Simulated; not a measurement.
# CoBr2, PBE: a self-consistent calculation at fixed positions

Program: an electronic-structure code (development build), plane waves with its own PAW datasets. The cell is a known structure type with other elements put in, at an estimated volume. It was generated, and needn't be a real material.

## Input

Lengths are in Å, energies in eV and positions fractional. Keys for the starting density, mixing and convergence are left out.

```yaml
crystal:
  lattice:
    - [3.703085, 0.0, 0.0]
    - [-1.851543, 3.206969, 0.0]
    - [0.0, 0.0, 6.084334]
  atoms:
    - { symbol: Co, position: [0.0, 0.0, 0.0] }
    - { symbol: Br, position: [0.33333, 0.66667, 0.25] }
    - { symbol: Br, position: [0.66667, 0.33333, 0.75] }
kpoints:
  mp_grid: { grid: [6, 6, 3], shift: [0.0, 0.0, 0.5] }
magnetization:
  spin_polarized: false
scf:
  occupations: { method: methfessel_paxton, width: 0.0186 }
  lower_state_search: "off"
hamiltonian:
  pseudopotentials: { kind: paw }
  xc: pbe
basis:
  ecutwfc: 420
```

## Result

- Free energy: -10692.5931 eV per cell, -3564.1977 eV per atom (its zero depends on the PAW datasets)
- Energy extrapolated to zero smearing: -10692.5930 eV per cell
- Valence electrons: 31
- k-points at the start of the run: 17
- Spin: not polarised

Electrons near each atom are the smooth valence density's integral over a sphere (radii in Å: Co 1.39, Br 1.40). The spheres may overlap, only waves up to 11 Å⁻¹ are summed, and the values aren't ionic charges.

| Atom | Electrons |
|---|---|
| Co 1 | 16.22 |
| Br 2 | 6.01 |
| Br 3 | 6.01 |

Long-wave Fourier components of the smooth valence density, as its integral over the cell times exp(-iG·r), in electrons:

| h k l | d, Å | Re | Im |
|---|---|---|---|
| 0 0 1 | 6.084 | 15.6 | 0.00 |
| 0 1 0 | 3.207 | 9.78 | 0.00 |
| 1 -1 0 | 3.207 | 9.78 | 0.00 |
| 1 0 0 | 3.207 | 9.78 | 0.00 |
| 0 0 2 | 3.042 | 6.86 | 0.00 |
| 0 1 1 | 2.837 | 16.5 | 0.00 |
| 0 1 -1 | 2.837 | 7.80 | 0.00 |
| 1 0 1 | 2.837 | 7.80 | 0.00 |
| 1 0 -1 | 2.837 | 16.5 | 0.00 |
| 1 -1 1 | 2.837 | 16.5 | 0.00 |
| 1 -1 -1 | 2.837 | 7.80 | 0.00 |
| 0 1 2 | 2.207 | 11.6 | 0.00 |
| 0 1 -2 | 2.207 | 11.6 | 0.00 |
| 1 -1 2 | 2.207 | 11.6 | 0.00 |

This state isn't known to be the ground state.
